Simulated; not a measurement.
# W2BiCuO8, a composed functional: a self-consistent calculation at fixed positions

Program: an electronic-structure code (development build), plane waves with its own PAW datasets. The cell is strained, with displaced atoms. It was generated, and needn't be a real material.

## Input

Lengths are in Å, energies in eV and positions fractional. Keys for the starting density, mixing and convergence are left out.

```yaml
crystal:
  lattice:
    - [6.190861, 0.174761, -0.020296]
    - [-1.984815, 5.731705, 0.036098]
    - [-0.241149, -2.111388, 4.322343]
  atoms:
    - { symbol: W, position: [0.043263, 0.609757, 0.387648] }
    - { symbol: W, position: [0.379093, 0.584004, 0.89739] }
    - { symbol: Bi, position: [0.710478, 0.095913, 0.644035] }
    - { symbol: Cu, position: [0.213584, 0.095415, 0.145717] }
    - { symbol: O, position: [0.170872, 0.790768, 0.179628] }
    - { symbol: O, position: [0.943277, 0.843544, 0.614652] }
    - { symbol: O, position: [0.80092, 0.368993, 0.109151] }
    - { symbol: O, position: [0.205288, 0.395056, 0.094474] }
    - { symbol: O, position: [0.494791, 0.372361, 0.646758] }
    - { symbol: O, position: [0.659256, 0.809373, 0.09436] }
    - { symbol: O, position: [0.057154, 0.406801, 0.617374] }
    - { symbol: O, position: [0.372304, 0.793414, 0.676192] }
kpoints:
  mp_grid: { grid: [3, 4, 4], shift: [0.0, 0.5, 0.0] }
magnetization:
  spin_polarized: false
scf:
  occupations: { method: methfessel_paxton, width: 0.105 }
  lower_state_search: "off"
hamiltonian:
  pseudopotentials: { kind: paw }
  xc: { exchange: { rpbe: 0.34, b88: 0.66 }, correlation: pbe }
basis:
  ecutwfc: 420
```

## Result

- Free energy: -44441.1352 eV per cell, -3703.4279 eV per atom (its zero depends on the PAW datasets)
- Energy extrapolated to zero smearing: -44441.1352 eV per cell
- Valence electrons: 110
- k-points at the start of the run: 24
- Spin: not polarised

Electrons near each atom are the smooth valence density's integral over a sphere (radii in Å: W 1.40, Bi 1.40, Cu 1.40, O 0.95). The spheres may overlap, only waves up to 11 Å⁻¹ are summed, and the values aren't ionic charges.

| Atom | Electrons |
|---|---|
| W 1 | 14.17 |
| W 2 | 13.82 |
| Bi 3 | 12.60 |
| Cu 4 | 18.69 |
| O 5 | 5.87 |
| O 6 | 5.82 |
| O 7 | 5.87 |
| O 8 | 5.84 |
| O 9 | 5.78 |
| O 10 | 5.76 |
| O 11 | 5.79 |
| O 12 | 5.77 |

Long-wave Fourier components of the smooth valence density, as the integral over the cell of the density times exp(-iG·r), in electrons:

| h k l | d, Å | Re | Im |
|---|---|---|---|
| 1 0 0 | 5.777 | 7.65 | -20.6 |
| 0 1 0 | 5.215 | -2.49 | 1.99 |
| 1 -1 0 | 4.814 | -5.72 | 5.06 |
| 0 1 -1 | 4.397 | 1.51 | 1.26 |
| 0 0 1 | 4.332 | 5.63 | -3.40 |
| 1 0 -1 | 3.876 | 6.04 | 2.29 |
| 1 -1 1 | 3.657 | -3.05 | -1.73 |
| 1 1 -1 | 3.360 | 17.2 | -37.2 |
| 1 1 0 | 3.327 | 1.02 | 3.97 |
| 1 0 1 | 3.163 | -21.7 | -28.8 |
| 2 -1 0 | 3.023 | -14.3 | -22.9 |
| 1 -1 -1 | 2.910 | 31.5 | 7.08 |
| 2 0 0 | 2.888 | -13.8 | -9.37 |
| 1 -2 1 | 2.849 | 17.0 | -29.3 |

This state isn't known to be the ground state.
